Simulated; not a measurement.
# SnCuK2Se4, a composed functional: a self-consistent calculation at fixed positions

Program: an electronic-structure code (development build), plane waves with its own PAW datasets. The cell is a known structure type with other elements put in, then strained and with its atoms displaced. It was generated, and needn't be a real material.

## Input

Lengths are in Å, energies in eV and positions fractional. Keys for the starting density, mixing and convergence are left out.

```yaml
crystal:
  lattice:
    - [-3.858065, 3.784015, 3.301304]
    - [4.007991, -3.959148, 3.678675]
    - [4.09002, 4.191103, -3.504621]
  atoms:
    - { symbol: Sn, position: [0.50651, 0.503483, 0.984619] }
    - { symbol: Cu, position: [0.996079, 0.008681, 0.005182] }
    - { symbol: K, position: [0.485206, 0.006337, 0.495098] }
    - { symbol: K, position: [0.981952, 0.48993, 0.498666] }
    - { symbol: Se, position: [0.541926, 0.555084, 0.646538] }
    - { symbol: Se, position: [0.432565, 0.10042, 0.008579] }
    - { symbol: Se, position: [0.905812, 0.913465, 0.343918] }
    - { symbol: Se, position: [0.083663, 0.433136, 0.998218] }
kpoints:
  mp_grid: { grid: [4, 4, 3], shift: [0.0, 0.0, 0.0] }
magnetization:
  spin_polarized: false
scf:
  occupations: { method: fermi_dirac }
  lower_state_search: "off"
hamiltonian:
  pseudopotentials: { kind: paw }
  xc: { exchange: r2scan, correlation: pbe }
basis:
  ecutwfc: 500
```

## Result

- Free energy: -37670.4865 eV per cell, -4708.8108 eV per atom (its zero depends on the PAW datasets)
- Energy extrapolated to zero smearing: -37670.3890 eV per cell
- Valence electrons: 115
- k-points at the start of the run: 26
- Spin: not polarised

Electrons near each atom are the smooth valence density's integral over a sphere (radii in Å: Sn 1.40, Cu 1.40, K 1.40, Se 1.40). The spheres may overlap, only waves up to 11 Å⁻¹ are summed, and the values aren't ionic charges.

| Atom | Electrons |
|---|---|
| Sn 1 | 12.22 |
| Cu 2 | 18.06 |
| K 3 | 7.82 |
| K 4 | 7.82 |
| Se 5 | 15.05 |
| Se 6 | 15.00 |
| Se 7 | 15.01 |
| Se 8 | 15.01 |

Long-wave Fourier components of the smooth valence density, as its integral over the cell times exp(-iG·r), in electrons:

| h k l | d, Å | Re | Im |
|---|---|---|---|
| 0 0 1 | 5.846 | 26.3 | -0.86 |
| 1 -1 0 | 5.509 | 27.3 | 0.86 |
| 0 1 0 | 5.399 | 3.23 | -3.41 |
| 0 1 -1 | 5.384 | 3.96 | 2.21 |
| 1 0 -1 | 5.163 | 3.84 | 2.46 |
| 1 0 0 | 5.111 | 3.48 | -0.30 |
| 1 -1 -1 | 4.041 | 10.8 | 0.09 |
| 1 -1 1 | 3.978 | 8.69 | 0.97 |
| 1 1 -1 | 3.484 | -11.3 | -2.62 |
| 0 1 1 | 3.286 | 7.72 | -36.2 |
| 0 1 -2 | 3.275 | 6.84 | -32.0 |
| 1 0 -2 | 3.240 | 8.85 | -30.8 |
| 1 -2 0 | 3.224 | 9.67 | -31.8 |
| 1 -2 1 | 3.204 | 9.40 | -31.4 |

This state isn't known to be the ground state.
